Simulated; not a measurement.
# O8Te2Ni2, PBE +U: a self-consistent calculation at fixed positions

Program: an electronic-structure code (development build), plane waves with its own PAW datasets. The cell is a known structure type with other elements put in, then strained and with its atoms displaced. It was generated, and needn't be a real material.

## Input

Lengths are in Å, energies in eV and positions fractional. Keys for the starting density, mixing and convergence are left out.

```yaml
crystal:
  lattice:
    - [2.901372, 4.247253, 0.003892]
    - [2.962283, -4.287931, -0.001333]
    - [-0.003007, -0.0041, -6.826528]
  atoms:
    - { symbol: O, position: [0.731438, 0.772408, 0.747209] }
    - { symbol: O, position: [0.285647, 0.235435, 0.251111] }
    - { symbol: O, position: [0.746635, 0.708341, 0.26233] }
    - { symbol: O, position: [0.225953, 0.270026, 0.756171] }
    - { symbol: O, position: [0.2672, 0.74523, 0.973132] }
    - { symbol: O, position: [0.747369, 0.22452, 0.469979] }
    - { symbol: O, position: [0.759829, 0.245033, 0.011682] }
    - { symbol: O, position: [0.256991, 0.777534, 0.521098] }
    - { symbol: Te, position: [0.328336, 0.628227, 0.75113] }
    - { symbol: Te, position: [0.641091, 0.330669, 0.266732] }
    - { symbol: Ni, position: [0.008758, 0.995182, 0.020645] }
    - { symbol: Ni, position: [0.974333, 0.997605, 0.498991] }
kpoints:
  mp_grid: { grid: [4, 4, 3], shift: [0.5, 0.0, 0.0] }
magnetization:
  spin_polarized: true
scf:
  occupations: { method: fermi_dirac }
hamiltonian:
  pseudopotentials: { kind: paw }
  xc: pbe
  hubbard:
    projectors: all-electron-ortho-atomic
    sites: [{ species: Ni, l: d, u_eff: 3.65 }]
basis:
  ecutwfc: 420
```

## Result

- Free energy: -30163.1023 eV per cell, -2513.5919 eV per atom (its zero depends on the PAW datasets)
- Energy extrapolated to zero smearing: -30163.1022 eV per cell
- Valence electrons: 116
- k-points at the start of the run: 24
- Spin: collinear
- Total spin moment of the cell: about 0.0 μB

Electrons near each atom are the smooth valence density's integral over a sphere (radii in Å: O 0.95, Te 1.40, Ni 1.38). The spheres may overlap, only waves up to 11 Å⁻¹ are summed, and the values aren't ionic charges. The spin moments are the program's own, from other spheres that don't overlap.

| Atom | Electrons | Spin moment, μB |
|---|---|---|
| O 1 | 5.63 | 0.02 |
| O 2 | 5.84 | 0.00 |
| O 3 | 5.70 | 0.01 |
| O 4 | 5.77 | 0.00 |
| O 5 | 5.81 | -0.01 |
| O 6 | 5.93 | 0.02 |
| O 7 | 5.58 | -0.04 |
| O 8 | 5.67 | 0.02 |
| Te 9 | 15.71 | 0.00 |
| Te 10 | 15.98 | 0.00 |
| Ni 11 | 16.86 | -1.70 |
| Ni 12 | 17.11 | 1.65 |

Long-wave Fourier components of the smooth valence density, as its integral over the cell times exp(-iG·r), in electrons:

| h k l | d, Å | Re | Im |
|---|---|---|---|
| 0 0 1 | 6.827 | -1.75 | -1.91 |
| 0 1 0 | 4.865 | 17.9 | -1.24 |
| 1 0 0 | 4.801 | 15.8 | 0.59 |
| 1 -1 0 | 4.267 | 21.5 | 2.39 |
| 0 1 -1 | 3.962 | 19.2 | 3.94 |
| 0 1 1 | 3.962 | -21.7 | -2.89 |
| 1 0 -1 | 3.930 | -20.1 | -5.62 |
| 1 0 1 | 3.925 | 21.7 | -3.72 |
| 1 -1 -1 | 3.620 | 24.8 | 0.45 |
| 1 -1 1 | 3.616 | -24.9 | -2.50 |
| 0 0 2 | 3.413 | 7.18 | 1.17 |
| 1 1 0 | 2.932 | 43.5 | 4.72 |
| 0 1 -2 | 2.794 | 35.5 | 6.27 |
| 0 1 2 | 2.794 | 39.7 | -2.44 |

This state isn't known to be the ground state.
